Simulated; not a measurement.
# Be2Te2, r2SCAN: a self-consistent calculation at fixed positions

Program: an electronic-structure code (development build), plane waves with its own PAW datasets. The cell is strained, with displaced atoms. It was generated, and needn't be a real material.

## Input

Lengths are in Å, energies in eV and positions fractional. Keys for the starting density, mixing and convergence are left out.

```yaml
crystal:
  lattice:
    - [-2.753343, -0.022342, 2.789221]
    - [2.788286, -0.032438, 2.824164]
    - [-0.010096, 5.56511, -0.054779]
  atoms:
    - { symbol: Be, position: [0.945712, 0.043685, 0.033565] }
    - { symbol: Be, position: [0.445318, 0.552408, 0.446312] }
    - { symbol: Te, position: [0.016384, 0.530215, 0.271353] }
    - { symbol: Te, position: [0.456119, 0.000408, 0.747686] }
kpoints:
  mp_grid: { grid: [5, 5, 3], shift: [0.5, 0.5, 0.5] }
magnetization:
  spin_polarized: false
scf:
  occupations: { method: fermi_dirac, width: 0.0733 }
  lower_state_search: "off"
hamiltonian:
  pseudopotentials: { kind: paw }
  xc: r2scan
basis:
  ecutwfc: 500
```

## Result

- Free energy: -14176.4171 eV per cell, -3544.1043 eV per atom (its zero depends on the PAW datasets)
- Energy extrapolated to zero smearing: -14176.4171 eV per cell
- Valence electrons: 36
- k-points at the start of the run: 38
- Spin: not polarised

Electrons near each atom are the smooth valence density's integral over a sphere (radii in Å: Be 1.31, Te 1.40). The spheres may overlap, only waves up to 11 Å⁻¹ are summed, and the values aren't ionic charges.

| Atom | Electrons |
|---|---|
| Be 1 | 1.85 |
| Be 2 | 2.42 |
| Te 3 | 14.53 |
| Te 4 | 14.24 |

Long-wave Fourier components of the smooth valence density, as its integral over the cell times exp(-iG·r), in electrons:

| h k l | d, Å | Re | Im |
|---|---|---|---|
| 0 0 1 | 5.564 | -1.95 | -0.49 |
| 0 1 0 | 3.968 | 0.18 | 2.21 |
| 1 0 0 | 3.919 | 0.36 | -4.33 |
| 0 1 -1 | 3.256 | 0.46 | -20.6 |
| 1 0 -1 | 3.221 | -1.65 | 20.0 |
| 0 1 1 | 3.206 | 4.29 | 19.1 |
| 1 0 1 | 3.187 | 1.62 | -18.7 |
| 1 1 0 | 2.806 | -16.2 | 0.23 |
| 0 0 2 | 2.782 | -16.6 | 2.20 |
| 1 -1 0 | 2.771 | -16.5 | -2.62 |
| 1 1 -1 | 2.526 | -3.33 | -0.06 |
| 1 1 1 | 2.486 | 5.47 | -0.54 |
| 1 -1 1 | 2.484 | 2.77 | 0.17 |
| 1 -1 -1 | 2.477 | -0.40 | -0.07 |

This state isn't known to be the ground state.
